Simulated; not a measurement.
# Te4Y4, RPBE: a self-consistent calculation at fixed positions

Program: an electronic-structure code (development build), plane waves with its own PAW datasets. The cell is a known structure type with other elements put in, at an estimated volume. It was generated, and needn't be a real material.

## Input

Lengths are in Å, energies in eV and positions fractional. Keys for the starting density, mixing and convergence are left out.

```yaml
crystal:
  lattice:
    - [4.287002, 0.0, 0.0]
    - [-2.143501, 3.712653, 0.0]
    - [0.0, 0.0, 14.233151]
  atoms:
    - { symbol: Te, position: [0.3333, 0.6667, 0.25] }
    - { symbol: Te, position: [0.6666, 0.3333, 0.75] }
    - { symbol: Te, position: [0.0, 0.0, 0.0] }
    - { symbol: Te, position: [0.0, 0.0, 0.5] }
    - { symbol: "Y", position: [0.3333, 0.6667, 0.6183] }
    - { symbol: "Y", position: [0.6666, 0.3333, 0.1183] }
    - { symbol: "Y", position: [0.3333, 0.6667, 0.8817] }
    - { symbol: "Y", position: [0.6667, 0.3334, 0.3817] }
kpoints:
  mp_grid: { grid: [5, 5, 2], shift: [0.0, 0.0, 0.5] }
magnetization:
  spin_polarized: false
scf:
  occupations: { method: fermi_dirac }
  lower_state_search: "off"
hamiltonian:
  pseudopotentials: { kind: paw }
  xc: rpbe
basis:
  ecutwfc: 420
```

## Result

- Free energy: -43387.5588 eV per cell, -5423.4448 eV per atom (its zero depends on the PAW datasets)
- Energy extrapolated to zero smearing: -43387.5056 eV per cell
- Valence electrons: 108
- k-points at the start of the run: 25
- Spin: not polarised

Electrons near each atom are the smooth valence density's integral over a sphere (radii in Å: Te 1.40, Y 1.40). The spheres may overlap, only waves up to 11 Å⁻¹ are summed, and the values aren't ionic charges.

| Atom | Electrons |
|---|---|
| Te 1 | 14.27 |
| Te 2 | 14.27 |
| Te 3 | 14.35 |
| Te 4 | 14.35 |
| Y 5 | 8.92 |
| Y 6 | 8.92 |
| Y 7 | 8.92 |
| Y 8 | 8.92 |

Long-wave Fourier components of the smooth valence density, as the integral over the cell of the density times exp(-iG·r), in electrons:

| h k l | d, Å | Re | Im |
|---|---|---|---|
| 0 0 2 | 7.117 | 3.12 | 0.00 |
| 0 1 0 | 3.713 | -1.92 | 0.00 |
| 1 0 0 | 3.713 | -1.92 | -0.01 |
| 1 -1 0 | 3.713 | -1.93 | -0.01 |
| 0 1 1 | 3.592 | 4.02 | 0.00 |
| 0 1 -1 | 3.592 | -4.02 | 0.00 |
| 1 0 1 | 3.592 | -4.02 | -0.01 |
| 1 0 -1 | 3.592 | 4.02 | 0.00 |
| 1 -1 1 | 3.592 | 4.02 | 0.00 |
| 1 -1 -1 | 3.592 | -4.02 | 0.00 |
| 0 0 4 | 3.558 | 18.6 | 0.00 |
| 0 1 2 | 3.292 | 29.5 | 0.00 |
| 0 1 -2 | 3.292 | 29.5 | 0.00 |
| 1 0 2 | 3.292 | 29.5 | 0.01 |

This state isn't known to be the ground state.
